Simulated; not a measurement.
# S8Cu4Cd2Ge2, r2SCAN: a self-consistent calculation at fixed positions

Program: an electronic-structure code (development build), plane waves with its own PAW datasets. The cell is strained, with displaced atoms. It was generated, and needn't be a real material.

## Input

Lengths are in Å, energies in eV and positions fractional. Keys for the starting density, mixing and convergence are left out.

```yaml
crystal:
  lattice:
    - [7.541352, 0.049463, -0.002309]
    - [0.042152, 6.509728, 0.001751]
    - [-0.001891, 0.001683, 6.225717]
  atoms:
    - { symbol: S, position: [0.237146, 0.33301, 0.332881] }
    - { symbol: S, position: [0.277368, 0.664832, 0.867731] }
    - { symbol: S, position: [0.799032, 0.360755, 0.371515] }
    - { symbol: S, position: [0.696127, 0.634852, 0.858451] }
    - { symbol: S, position: [0.010555, 0.224094, 0.828762] }
    - { symbol: S, position: [0.518046, 0.808367, 0.323262] }
    - { symbol: Cu, position: [0.275081, 0.3536, 0.051944] }
    - { symbol: Cu, position: [0.242368, 0.644732, 0.50857] }
    - { symbol: Cu, position: [0.726124, 0.333978, 0.004599] }
    - { symbol: Cu, position: [0.772087, 0.701806, 0.523387] }
    - { symbol: S, position: [0.024887, 0.828204, 0.39852] }
    - { symbol: S, position: [0.502791, 0.187163, 0.837644] }
    - { symbol: Cd, position: [0.016437, 0.844314, 0.987971] }
    - { symbol: Cd, position: [0.51284, 0.171271, 0.500128] }
    - { symbol: Ge, position: [0.021849, 0.120822, 0.507575] }
    - { symbol: Ge, position: [0.501023, 0.810887, 0.010373] }
kpoints:
  mp_grid: { grid: [3, 3, 3], shift: [0.5, 0.0, 0.0] }
magnetization:
  spin_polarized: false
scf:
  occupations: { method: fermi_dirac }
  lower_state_search: "off"
hamiltonian:
  pseudopotentials: { kind: paw }
  xc: r2scan
basis:
  ecutwfc: 500
```

## Result

- Free energy: -58916.2609 eV per cell, -3682.2663 eV per atom (its zero depends on the PAW datasets)
- Energy extrapolated to zero smearing: -58916.2602 eV per cell
- Valence electrons: 192
- k-points at the start of the run: 14
- Spin: not polarised

Electrons near each atom are the smooth valence density's integral over a sphere (radii in Å: S 1.32, Cu 1.40, Cd 1.40, Ge 1.40). The spheres may overlap, only waves up to 11 Å⁻¹ are summed, and the values aren't ionic charges.

| Atom | Electrons |
|---|---|
| S 1 | 6.21 |
| S 2 | 5.64 |
| S 3 | 5.37 |
| S 4 | 5.68 |
| S 5 | 5.47 |
| S 6 | 5.71 |
| Cu 7 | 19.32 |
| Cu 8 | 18.80 |
| Cu 9 | 18.79 |
| Cu 10 | 18.78 |
| S 11 | 5.80 |
| S 12 | 5.67 |
| Cd 13 | 18.69 |
| Cd 14 | 19.05 |
| Ge 15 | 13.48 |
| Ge 16 | 13.78 |

Long-wave Fourier components of the smooth valence density, as the integral over the cell of the density times exp(-iG·r), in electrons:

| h k l | d, Å | Re | Im |
|---|---|---|---|
| 1 0 0 | 7.541 | -3.08 | -3.11 |
| 0 1 0 | 6.509 | -8.24 | 2.79 |
| 0 0 1 | 6.226 | -1.47 | -0.67 |
| 1 1 0 | 4.960 | 6.82 | 17.8 |
| 1 -1 0 | 4.896 | 6.97 | -8.93 |
| 1 0 -1 | 4.802 | 4.42 | -3.31 |
| 1 0 1 | 4.800 | -9.16 | 1.38 |
| 0 1 1 | 4.500 | -12.4 | -7.03 |
| 0 1 -1 | 4.498 | -1.18 | -12.2 |
| 1 1 1 | 3.879 | 15.0 | -2.51 |
| 1 1 -1 | 3.879 | 11.1 | -12.1 |
| 1 -1 -1 | 3.850 | -2.33 | 1.13 |
| 1 -1 1 | 3.847 | 7.75 | -1.92 |
| 2 0 0 | 3.770 | -9.16 | -7.63 |

This state isn't known to be the ground state.
